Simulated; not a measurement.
# VO, PBE +U: a self-consistent calculation at fixed positions

Program: an electronic-structure code (development build), plane waves with its own PAW datasets. The cell is a known structure type with other elements put in, at an estimated volume. It was generated, and needn't be a real material.

## Input

Lengths are in Å, energies in eV and positions fractional. Keys for the starting density, mixing and convergence are left out.

```yaml
crystal:
  lattice:
    - [0.0, 2.21389988, 2.21389988]
    - [2.21389988, 0.0, 2.21389988]
    - [2.21389988, 2.21389988, 0.0]
  atoms:
    - { symbol: V, position: [0.0, 0.0, 0.0], spin: 3.0 }
    - { symbol: O, position: [0.5, 0.5, 0.5] }
kpoints:
  mp_grid: { grid: [7, 7, 7], shift: [0.0, 0.0, 0.0] }
magnetization:
  spin_polarized: true
scf:
  occupations: { method: fermi_dirac, width: 0.0668 }
hamiltonian:
  pseudopotentials: { kind: paw }
  xc: pbe
  hubbard:
    projectors: all-electron-ortho-atomic
    sites: [{ species: V, l: d, u_eff: 2.38 }]
basis:
  ecutwfc: 420
```

## Result

- Free energy: -3479.2733 eV per cell, -1739.6366 eV per atom (its zero depends on the PAW datasets)
- Energy extrapolated to zero smearing: -3479.2732 eV per cell
- Valence electrons: 19
- k-points at the start of the run: 20
- Spin: collinear
- Total spin moment of the cell: about 3.0 μB

Electrons near each atom are the smooth valence density's integral over a sphere (radii in Å: V 1.40, O 0.95). The spheres may overlap, only waves up to 11 Å⁻¹ are summed, and the values aren't ionic charges. The spin moments are the program's own, from other spheres that don't overlap.

| Atom | Electrons | Spin moment, μB |
|---|---|---|
| V 1 | 12.17 | 2.32 |
| O 2 | 5.72 | 0.06 |

Eigenvalues of the Hubbard occupation matrices (spin up; spin down):

- V 1 3d: 0.14 0.14 0.99 0.99 0.99; 0.04 0.04 0.04 0.12 0.12

Long-wave Fourier components of the smooth valence density, as its integral over the cell times exp(-iG·r), in electrons:

| h k l | d, Å | Re | Im |
|---|---|---|---|
| 0 0 1 | 2.556 | 3.46 | 0.00 |
| 0 1 0 | 2.556 | 3.46 | 0.00 |
| 1 0 0 | 2.556 | 3.46 | 0.00 |
| 1 1 1 | 2.556 | 3.46 | 0.00 |
| 0 1 1 | 2.214 | 9.95 | 0.00 |
| 1 0 1 | 2.214 | 9.95 | 0.00 |
| 1 1 0 | 2.214 | 9.95 | 0.00 |
| 0 1 -1 | 1.565 | 6.10 | 0.00 |
| 1 0 -1 | 1.565 | 6.10 | 0.00 |
| 1 1 2 | 1.565 | 6.10 | 0.00 |
| 1 2 1 | 1.565 | 6.10 | 0.00 |
| 1 -1 0 | 1.565 | 6.10 | 0.00 |
| 2 1 1 | 1.565 | 6.10 | 0.00 |
| 0 1 2 | 1.335 | 1.64 | 0.00 |

This state isn't known to be the ground state.
